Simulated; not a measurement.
# TaBr2, r2SCAN: a self-consistent calculation at fixed positions

Program: an electronic-structure code (development build), plane waves with its own PAW datasets. The cell is a known structure type with other elements put in, at an estimated volume. It was generated, and needn't be a real material.

## Input

Lengths are in Å, energies in eV and positions fractional. Keys for the starting density, mixing and convergence are left out.

```yaml
crystal:
  lattice:
    - [0.0, 3.483999, 3.483999]
    - [3.483999, 0.0, 3.483999]
    - [3.483999, 3.483999, 0.0]
  atoms:
    - { symbol: Ta, position: [0.0, 0.0, 0.0] }
    - { symbol: Br, position: [0.25, 0.25, 0.25] }
    - { symbol: Br, position: [0.75, 0.75, 0.75] }
kpoints:
  mp_grid: { grid: [5, 5, 5], shift: [0.0, 0.0, 0.0] }
magnetization:
  spin_polarized: false
scf:
  occupations: { method: fermi_dirac }
  lower_state_search: "off"
hamiltonian:
  pseudopotentials: { kind: paw }
  xc: r2scan
basis:
  ecutwfc: 500
```

## Result

- Free energy: -15528.7632 eV per cell, -5176.2544 eV per atom (its zero depends on the PAW datasets)
- Energy extrapolated to zero smearing: -15528.6736 eV per cell
- Valence electrons: 27
- k-points at the start of the run: 10
- Spin: not polarised

Electrons near each atom are the smooth valence density's integral over a sphere (radii in Å: Ta 1.40, Br 1.40). The spheres may overlap, only waves up to 11 Å⁻¹ are summed, and the values aren't ionic charges.

| Atom | Electrons |
|---|---|
| Ta 1 | 10.72 |
| Br 2 | 6.07 |
| Br 3 | 6.07 |

Long-wave Fourier components of the smooth valence density, as its integral over the cell times exp(-iG·r), in electrons:

| h k l | d, Å | Re | Im |
|---|---|---|---|
| 1 1 1 | 4.023 | 8.48 | 0.00 |
| 0 0 1 | 4.023 | 8.48 | 0.00 |
| 0 1 0 | 4.023 | 8.48 | 0.00 |
| 1 0 0 | 4.023 | 8.48 | 0.00 |
| 0 1 1 | 3.484 | 0.41 | 0.00 |
| 1 0 1 | 3.484 | 0.41 | 0.00 |
| 1 1 0 | 3.484 | 0.41 | 0.00 |
| 0 1 -1 | 2.464 | 8.59 | 0.00 |
| 1 0 -1 | 2.464 | 8.59 | 0.00 |
| 1 1 2 | 2.464 | 8.59 | 0.00 |
| 1 2 1 | 2.464 | 8.59 | 0.00 |
| 1 -1 0 | 2.464 | 8.59 | 0.00 |
| 2 1 1 | 2.464 | 8.59 | 0.00 |
| 0 1 2 | 2.101 | 3.89 | 0.00 |

This state isn't known to be the ground state.
